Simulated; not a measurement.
# Br4Be2, r2SCAN: a self-consistent calculation at fixed positions

Program: an electronic-structure code (development build), plane waves with its own PAW datasets. The cell is a known structure type with other elements put in, at an estimated volume. It was generated, and needn't be a real material.

## Input

Lengths are in Å, energies in eV and positions fractional. Keys for the starting density, mixing and convergence are left out.

```yaml
crystal:
  lattice:
    - [0.0, 0.0, 5.571055]
    - [5.632873, 0.0, 0.0]
    - [2.816436, 5.226262, -2.785528]
  atoms:
    - { symbol: Br, position: [0.11171, 0.09529, 0.22342] }
    - { symbol: Br, position: [0.88829, 0.90471, 0.77658] }
    - { symbol: Br, position: [0.38829, 0.31871, 0.77658] }
    - { symbol: Br, position: [0.61171, 0.68129, 0.22342] }
    - { symbol: Be, position: [0.25, 0.0, 0.0] }
    - { symbol: Be, position: [0.75, 0.0, 0.0] }
kpoints:
  mp_grid: { grid: [4, 4, 4], shift: [0.0, 0.0, 0.0] }
magnetization:
  spin_polarized: false
scf:
  occupations: { method: fermi_dirac }
  lower_state_search: "off"
hamiltonian:
  pseudopotentials: { kind: paw }
  xc: r2scan
basis:
  ecutwfc: 500
```

## Result

- Free energy: -11365.0105 eV per cell, -1894.1684 eV per atom (its zero depends on the PAW datasets)
- Energy extrapolated to zero smearing: -11365.0105 eV per cell
- Valence electrons: 32
- k-points at the start of the run: 18
- Spin: not polarised

Electrons near each atom are the smooth valence density's integral over a sphere (radii in Å: Br 1.40, Be 1.31). The spheres may overlap, only waves up to 11 Å⁻¹ are summed, and the values aren't ionic charges.

| Atom | Electrons |
|---|---|
| Br 1 | 6.22 |
| Br 2 | 6.22 |
| Br 3 | 6.22 |
| Br 4 | 6.22 |
| Be 5 | 2.31 |
| Be 6 | 2.31 |

Long-wave Fourier components of the smooth valence density, as its integral over the cell times exp(-iG·r), in electrons:

| h k l | d, Å | Re | Im |
|---|---|---|---|
| 0 0 1 | 5.226 | 5.95 | 0.00 |
| 0 1 0 | 4.959 | 6.41 | 0.00 |
| 0 1 1 | 4.959 | 6.41 | 0.00 |
| 1 1 1 | 3.157 | -11.9 | 0.00 |
| 1 1 -1 | 3.157 | 11.9 | 0.00 |
| 1 -1 0 | 3.157 | 11.9 | 0.00 |
| 1 -1 -2 | 3.157 | -11.9 | 0.00 |
| 0 1 2 | 2.963 | -0.71 | 0.00 |
| 0 1 -1 | 2.963 | -0.71 | 0.00 |
| 0 2 1 | 2.816 | -7.61 | 0.00 |
| 2 0 -1 | 2.785 | 9.29 | 0.00 |
| 0 0 2 | 2.613 | -7.19 | 0.00 |
| 0 2 0 | 2.479 | -0.66 | 0.00 |
| 0 2 2 | 2.479 | -0.66 | 0.00 |

This state isn't known to be the ground state.
